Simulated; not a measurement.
# RuSr2H6, RPBE +U: a self-consistent calculation at fixed positions

Program: an electronic-structure code (development build), plane waves with its own PAW datasets. The cell is strained, with displaced atoms. It was generated, and needn't be a real material.

## Input

Lengths are in Å, energies in eV and positions fractional. Keys for the starting density, mixing and convergence are left out.

```yaml
crystal:
  lattice:
    - [-0.000307, 3.885748, 3.883934]
    - [3.885913, 0.001848, 3.881779]
    - [3.884903, 3.882582, 0.002858]
  atoms:
    - { symbol: Ru, position: [0.983734, 0.974152, 0.997847] }
    - { symbol: Sr, position: [0.303655, 0.229366, 0.236623] }
    - { symbol: Sr, position: [0.762137, 0.779454, 0.74644] }
    - { symbol: H, position: [0.771176, 0.249437, 0.20686] }
    - { symbol: H, position: [0.241466, 0.800711, 0.220231] }
    - { symbol: H, position: [0.194184, 0.777703, 0.822161] }
    - { symbol: H, position: [0.766128, 0.225066, 0.78207] }
    - { symbol: H, position: [0.200566, 0.242207, 0.799958] }
    - { symbol: H, position: [0.7728, 0.755999, 0.233834] }
kpoints:
  mp_grid: { grid: [4, 4, 4], shift: [0.0, 0.0, 0.0] }
magnetization:
  spin_polarized: true
  magnetic_field: 53.95
scf:
  occupations: { method: fermi_dirac, width: 0.0141 }
hamiltonian:
  pseudopotentials: { kind: paw }
  xc: rpbe
  hubbard:
    projectors: all-electron-ortho-atomic
    sites: [{ species: Ru, l: d, u_eff: 3.26 }]
basis:
  ecutwfc: 420
```

## Result

- Free energy: -13085.3760 eV per cell, -1453.9307 eV per atom (its zero depends on the PAW datasets)
- Energy extrapolated to zero smearing: -13085.3760 eV per cell
- Valence electrons: 42
- k-points at the start of the run: 36
- Spin: collinear, with every site's spin moment under 0.01 μB

Electrons near each atom are the smooth valence density's integral over a sphere (radii in Å: Ru 1.40, Sr 1.40, H 0.66). The spheres may overlap, only waves up to 11 Å⁻¹ are summed, and the values aren't ionic charges.

| Atom | Electrons |
|---|---|
| Ru 1 | 15.69 |
| Sr 2 | 8.01 |
| Sr 3 | 8.02 |
| H 4 | 0.65 |
| H 5 | 0.64 |
| H 6 | 0.85 |
| H 7 | 0.70 |
| H 8 | 0.64 |
| H 9 | 0.71 |

Eigenvalues of the Hubbard occupation matrices (spin up; spin down):

- Ru 1 4d: 0.49 0.55 0.95 0.95 0.96; 0.49 0.55 0.95 0.95 0.96

Long-wave Fourier components of the smooth valence density, as its integral over the cell times exp(-iG·r), in electrons:

| h k l | d, Å | Re | Im |
|---|---|---|---|
| 1 0 0 | 4.486 | 12.0 | 1.78 |
| 1 1 1 | 4.486 | 12.0 | 3.61 |
| 0 1 0 | 4.483 | 15.3 | 1.96 |
| 0 0 1 | 4.481 | 14.5 | 0.06 |
| 0 1 1 | 3.886 | 1.72 | 1.81 |
| 1 0 1 | 3.883 | 1.71 | 3.31 |
| 1 1 0 | 3.881 | 1.46 | 5.68 |
| 1 -1 0 | 2.747 | 15.4 | -2.18 |
| 2 1 1 | 2.747 | 14.6 | 0.38 |
| 1 2 1 | 2.746 | 14.6 | 2.12 |
| 1 1 2 | 2.746 | 15.5 | 1.73 |
| 1 0 -1 | 2.746 | 15.7 | -1.82 |
| 0 1 -1 | 2.744 | 15.7 | 0.59 |
| 1 -1 -1 | 2.343 | 8.94 | -1.14 |

This state isn't known to be the ground state.
